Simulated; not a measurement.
# CeBiSi6Nb3, r2SCAN: a self-consistent calculation at fixed positions

Program: an electronic-structure code (development build), plane waves with its own PAW datasets. The cell is a stack of two films. It was generated, and needn't be a real material.

## Input

Lengths are in Å, energies in eV and positions fractional. Keys for the starting density, mixing and convergence are left out.

```yaml
crystal:
  lattice:
    - [4.698284, 0.023458, -0.147208]
    - [-2.369457, -4.081826, 0.015686]
    - [-0.348806, 0.158466, 11.075852]
  atoms:
    - { symbol: Ce, position: [0.359505, 0.919214, 0.246203] }
    - { symbol: Bi, position: [0.027703, 0.26498, 0.077288] }
    - { symbol: Si, position: [0.620451, 0.007733, 0.674609] }
    - { symbol: Si, position: [0.411525, 0.663535, 0.874074] }
    - { symbol: Si, position: [0.134387, 0.522156, 0.468109] }
    - { symbol: Si, position: [0.965012, 0.675542, 0.683337] }
    - { symbol: Si, position: [0.112345, 0.963514, 0.879242] }
    - { symbol: Si, position: [0.473087, 0.191362, 0.470275] }
    - { symbol: Nb, position: [0.27584, 0.345656, 0.690146] }
    - { symbol: Nb, position: [0.774281, 0.349026, 0.87094] }
    - { symbol: Nb, position: [0.803757, 0.854902, 0.473098] }
kpoints:
  mp_grid: { grid: [5, 5, 2], shift: [0.0, 0.0, 0.0] }
magnetization:
  spin_polarized: false
scf:
  occupations: { method: fermi_dirac }
  lower_state_search: standard
hamiltonian:
  pseudopotentials: { kind: paw }
  xc: r2scan
basis:
  ecutwfc: 500
```

## Result

- Free energy: -36526.9083 eV per cell, -3320.6280 eV per atom (its zero depends on the PAW datasets)
- Energy extrapolated to zero smearing: -36526.7299 eV per cell
- Valence electrons: 90
- k-points at the start of the run: 26
- Spin: not polarised

Electrons near each atom are the smooth valence density's integral over a sphere (radii in Å: Ce 1.40, Bi 1.40, Si 1.40, Nb 1.40). The spheres may overlap, only waves up to 11 Å⁻¹ are summed, and the values aren't ionic charges.

| Atom | Electrons |
|---|---|
| Ce 1 | 9.33 |
| Bi 2 | 13.09 |
| Si 3 | 3.68 |
| Si 4 | 3.68 |
| Si 5 | 3.44 |
| Si 6 | 3.76 |
| Si 7 | 3.66 |
| Si 8 | 3.55 |
| Nb 9 | 11.69 |
| Nb 10 | 11.74 |
| Nb 11 | 11.45 |

Long-wave Fourier components of the smooth valence density, as its integral over the cell times exp(-iG·r), in electrons:

| h k l | d, Å | Re | Im |
|---|---|---|---|
| 0 0 1 | 11.056 | -0.49 | 11.0 |
| 0 0 2 | 5.528 | 1.63 | -0.18 |
| 1 -1 0 | 4.084 | 0.33 | 9.49 |
| 0 1 0 | 4.069 | 0.88 | -12.3 |
| 1 0 0 | 4.044 | 8.37 | -1.02 |
| 1 0 -1 | 3.885 | 10.7 | -0.37 |
| 1 -1 -1 | 3.882 | -14.6 | -2.33 |
| 0 1 -1 | 3.855 | -14.5 | -2.74 |
| 0 1 1 | 3.783 | 1.78 | -27.5 |
| 1 -1 1 | 3.782 | -9.75 | 8.15 |
| 1 0 1 | 3.717 | 4.50 | -2.10 |
| 0 0 3 | 3.685 | -7.27 | -6.09 |
| 1 0 -2 | 3.377 | 24.2 | 18.1 |
| 1 -1 -2 | 3.350 | -4.64 | 15.1 |

This state isn't known to be the ground state.
